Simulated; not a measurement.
# Mn4F4Ho4, a composed functional: a self-consistent calculation at fixed positions

Program: an electronic-structure code (development build), plane waves with its own PAW datasets. The cell is a known structure type with other elements put in, at an estimated volume. It was generated, and needn't be a real material.

## Input

Lengths are in Å, energies in eV and positions fractional. Keys for the starting density, mixing and convergence are left out.

```yaml
crystal:
  lattice:
    - [6.639684, 0.0, 0.0]
    - [0.0, 3.877098, 0.0]
    - [0.0, 0.0, 7.680274]
  atoms:
    - { symbol: Mn, position: [0.134, 0.25, 0.069] }
    - { symbol: Mn, position: [0.366, 0.75, 0.569] }
    - { symbol: Mn, position: [0.634, 0.25, 0.431] }
    - { symbol: Mn, position: [0.866, 0.75, 0.931] }
    - { symbol: F, position: [0.262, 0.25, 0.381] }
    - { symbol: F, position: [0.238, 0.75, 0.881] }
    - { symbol: F, position: [0.762, 0.25, 0.119] }
    - { symbol: F, position: [0.738, 0.75, 0.619] }
    - { symbol: Ho, position: [0.033, 0.25, 0.681] }
    - { symbol: Ho, position: [0.467, 0.75, 0.181] }
    - { symbol: Ho, position: [0.533, 0.25, 0.819] }
    - { symbol: Ho, position: [0.967, 0.75, 0.319] }
kpoints:
  mp_grid: { grid: [3, 5, 3], shift: [0.5, 0.5, 0.0] }
magnetization:
  spin_polarized: false
scf:
  occupations: { method: gaussian, width: 0.0473 }
  lower_state_search: standard
hamiltonian:
  pseudopotentials: { kind: paw }
  xc: { exchange: r2scan, correlation: pbesol }
basis:
  ecutwfc: 500
```

## Result

- Free energy: -64222.2837 eV per cell, -5351.8570 eV per atom (its zero depends on the PAW datasets)
- Energy extrapolated to zero smearing: -64222.2366 eV per cell
- Valence electrons: 172
- k-points at the start of the run: 12
- Spin: not polarised

Electrons near each atom are the smooth valence density's integral over a sphere (radii in Å: Mn 1.40, F 0.96, Ho 1.40). The spheres may overlap, only waves up to 11 Å⁻¹ are summed, and the values aren't ionic charges.

| Atom | Electrons |
|---|---|
| Mn 1 | 14.22 |
| Mn 2 | 14.22 |
| Mn 3 | 14.22 |
| Mn 4 | 14.22 |
| F 5 | 6.69 |
| F 6 | 6.69 |
| F 7 | 6.69 |
| F 8 | 6.69 |
| Ho 9 | 18.93 |
| Ho 10 | 18.93 |
| Ho 11 | 18.93 |
| Ho 12 | 18.93 |

Long-wave Fourier components of the smooth valence density, as its integral over the cell times exp(-iG·r), in electrons:

| h k l | d, Å | Re | Im |
|---|---|---|---|
| 1 0 1 | 5.023 | 4.21 | 0.00 |
| 1 0 -1 | 5.023 | 4.21 | 0.00 |
| 0 0 2 | 3.840 | -7.82 | 0.00 |
| 0 1 1 | 3.461 | 19.0 | 0.00 |
| 0 1 -1 | 3.461 | -19.0 | 0.00 |
| 1 0 2 | 3.324 | -11.9 | 0.00 |
| 1 0 -2 | 3.324 | 11.9 | 0.00 |
| 2 0 0 | 3.320 | 25.7 | 0.00 |
| 1 1 1 | 3.069 | -7.88 | 0.00 |
| 1 1 -1 | 3.069 | -7.88 | 0.00 |
| 1 -1 1 | 3.069 | 7.88 | 0.00 |
| 1 -1 -1 | 3.069 | 7.88 | 0.00 |
| 2 0 1 | 3.047 | 4.58 | 0.00 |
| 2 0 -1 | 3.047 | -4.58 | 0.00 |

This state isn't known to be the ground state.
